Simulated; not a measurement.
# Sr2O3Re, r2SCAN with spin-orbit coupling: a self-consistent calculation at fixed positions

Program: an electronic-structure code (development build), plane waves with its own PAW datasets. The cell is a known structure type with other elements put in, at an estimated volume. It was generated, and needn't be a real material.

## Input

Lengths are in Å, energies in eV and positions fractional. Keys for the starting density, mixing and convergence are left out.

```yaml
crystal:
  lattice:
    - [2.462899, 2.523348, 0.0]
    - [2.462899, -2.523348, 0.0]
    - [1.558681, 0.0, -11.02083]
  atoms:
    - { symbol: Sr, position: [0.433, 0.433, 0.728] }
    - { symbol: Sr, position: [0.567, 0.567, 0.272] }
    - { symbol: O, position: [0.0, 0.0, 0.657] }
    - { symbol: O, position: [0.0, 0.0, 0.343] }
    - { symbol: Re, position: [0.0, 0.0, 0.5], spin: 2, spin_axis: [-0.9938, -0.02689, -0.10792] }
    - { symbol: O, position: [0.5, 0.5, 0.5] }
kpoints:
  mp_grid: { grid: [5, 5, 2], shift: [0.0, 0.0, 0.5] }
magnetization:
  noncollinear: true
  spin_orbit: true
scf:
  occupations: { method: fermi_dirac }
hamiltonian:
  pseudopotentials: { kind: paw_fr }
  xc: r2scan
basis:
  ecutwfc: 500
```

## Result

- Free energy: -19663.2823 eV per cell, -3277.2137 eV per atom (its zero depends on the PAW datasets)
- Energy extrapolated to zero smearing: -19663.2170 eV per cell
- Valence electrons: 53
- k-points at the start of the run: 25
- Spin: spinor wavefunctions
- Total spin moment of the cell: about (-2.4, -0.1, -0.3) μB

Electrons near each atom are the smooth valence density's integral over a sphere (radii in Å: Sr 1.40, O 0.95, Re 1.40). The spheres may overlap, only waves up to 11 Å⁻¹ are summed, and the values aren't ionic charges. The spin moments are the program's own, under a smooth weight round each atom that overlaps its neighbours', so an atom can show some of a neighbour's spin and they needn't add up to the total.

| Atom | Electrons | Spin moment (x, y, z), μB |
|---|---|---|
| Sr 1 | 8.08 | -0.04, 0.00, -0.01 |
| Sr 2 | 8.08 | -0.04, 0.00, -0.01 |
| O 3 | 5.91 | -0.25, -0.01, -0.03 |
| O 4 | 5.91 | -0.25, -0.01, -0.03 |
| Re 5 | 14.48 | -1.29, -0.04, -0.15 |
| O 6 | 5.58 | -0.17, -0.01, -0.01 |

Long-wave Fourier components of the smooth valence density, as its integral over the cell times exp(-iG·r), in electrons:

| h k l | d, Å | Re | Im |
|---|---|---|---|
| 0 0 1 | 11.021 | -29.2 | 0.00 |
| 0 0 2 | 5.510 | -0.70 | 0.00 |
| 0 0 3 | 3.674 | -0.05 | 0.00 |
| 0 1 0 | 3.507 | 4.42 | 0.00 |
| 1 0 0 | 3.507 | 4.42 | 0.00 |
| 0 1 1 | 3.444 | -4.06 | 0.00 |
| 1 0 1 | 3.444 | -4.06 | 0.00 |
| 0 1 -1 | 3.249 | -12.0 | 0.00 |
| 1 0 -1 | 3.249 | -12.0 | 0.00 |
| 0 1 2 | 3.104 | 7.52 | 0.00 |
| 1 0 2 | 3.104 | 7.52 | 0.00 |
| 0 1 -2 | 2.832 | 8.48 | 0.00 |
| 1 0 -2 | 2.832 | 8.48 | 0.00 |
| 0 0 4 | 2.755 | 13.1 | 0.00 |

This state isn't known to be the ground state.
